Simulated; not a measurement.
# ReCuSr2O6, PBE +U: a self-consistent calculation at fixed positions

Program: an electronic-structure code (development build), plane waves with its own PAW datasets. The cell is a known structure type with other elements put in, then strained and with its atoms displaced. It was generated, and needn't be a real material.

## Input

Lengths are in Å, energies in eV and positions fractional. Keys for the starting density, mixing and convergence are left out.

```yaml
crystal:
  lattice:
    - [0.019356, 3.950001, 4.051711]
    - [3.989357, 0.11063, 3.960438]
    - [4.013602, 3.882972, 0.086385]
  atoms:
    - { symbol: Re, position: [0.995263, 0.991802, 0.020116] }
    - { symbol: Cu, position: [0.482551, 0.499556, 0.475486] }
    - { symbol: Sr, position: [0.240647, 0.239225, 0.263308] }
    - { symbol: Sr, position: [0.75222, 0.749401, 0.725009] }
    - { symbol: O, position: [0.73233, 0.263542, 0.243596] }
    - { symbol: O, position: [0.260128, 0.778488, 0.238242] }
    - { symbol: O, position: [0.25192, 0.797857, 0.690221] }
    - { symbol: O, position: [0.753499, 0.213607, 0.765545] }
    - { symbol: O, position: [0.279998, 0.196839, 0.782623] }
    - { symbol: O, position: [0.728203, 0.721666, 0.2306] }
kpoints:
  mp_grid: { grid: [4, 4, 4], shift: [0.5, 0.5, 0.0] }
magnetization:
  spin_polarized: true
scf:
  occupations: { method: fermi_dirac }
hamiltonian:
  pseudopotentials: { kind: paw }
  xc: pbe
  hubbard:
    projectors: all-electron-ortho-atomic
    sites:
      - { species: Cu, l: d, u_eff: 5.13 }
      - { species: Re, l: d, u_eff: 1.38 }
    double_counting: amf
basis:
  ecutwfc: 420
```

## Result

- Free energy: -27988.9001 eV per cell, -2798.8900 eV per atom (its zero depends on the PAW datasets)
- Energy extrapolated to zero smearing: -27988.8628 eV per cell
- Valence electrons: 90
- k-points at the start of the run: 32
- Spin: collinear
- Total spin moment of the cell: about 0.0 μB

Electrons near each atom are the smooth valence density's integral over a sphere (radii in Å: Re 1.40, Cu 1.40, Sr 1.40, O 0.95). The spheres may overlap, only waves up to 11 Å⁻¹ are summed, and the values aren't ionic charges. The spin moments are the program's own, from other spheres that don't overlap.

| Atom | Electrons | Spin moment, μB |
|---|---|---|
| Re 1 | 14.18 | -0.35 |
| Cu 2 | 19.70 | 0.73 |
| Sr 3 | 8.08 | 0.00 |
| Sr 4 | 8.05 | 0.00 |
| O 5 | 5.73 | -0.06 |
| O 6 | 5.81 | 0.01 |
| O 7 | 5.67 | -0.01 |
| O 8 | 5.69 | 0.00 |
| O 9 | 5.72 | -0.01 |
| O 10 | 5.67 | 0.01 |

Long-wave Fourier components of the smooth valence density, as its integral over the cell times exp(-iG·r), in electrons:

| h k l | d, Å | Re | Im |
|---|---|---|---|
| 1 1 1 | 4.631 | -8.29 | -5.10 |
| 1 0 0 | 4.600 | -7.53 | -1.45 |
| 0 0 1 | 4.495 | -6.14 | -4.34 |
| 0 1 0 | 4.457 | -1.02 | 0.60 |
| 0 1 1 | 3.992 | 23.5 | 3.00 |
| 1 1 0 | 3.960 | 23.7 | -2.09 |
| 1 0 1 | 3.858 | 22.6 | 4.94 |
| 2 1 1 | 2.828 | 21.4 | 6.36 |
| 1 0 -1 | 2.813 | 21.4 | 1.39 |
| 1 2 1 | 2.809 | 21.3 | 2.24 |
| 1 1 2 | 2.790 | 19.3 | 4.70 |
| 1 -1 0 | 2.759 | 20.7 | -2.59 |
| 0 1 -1 | 2.703 | 20.2 | -6.67 |
| 2 2 1 | 2.416 | -4.78 | -3.56 |

This state isn't known to be the ground state.
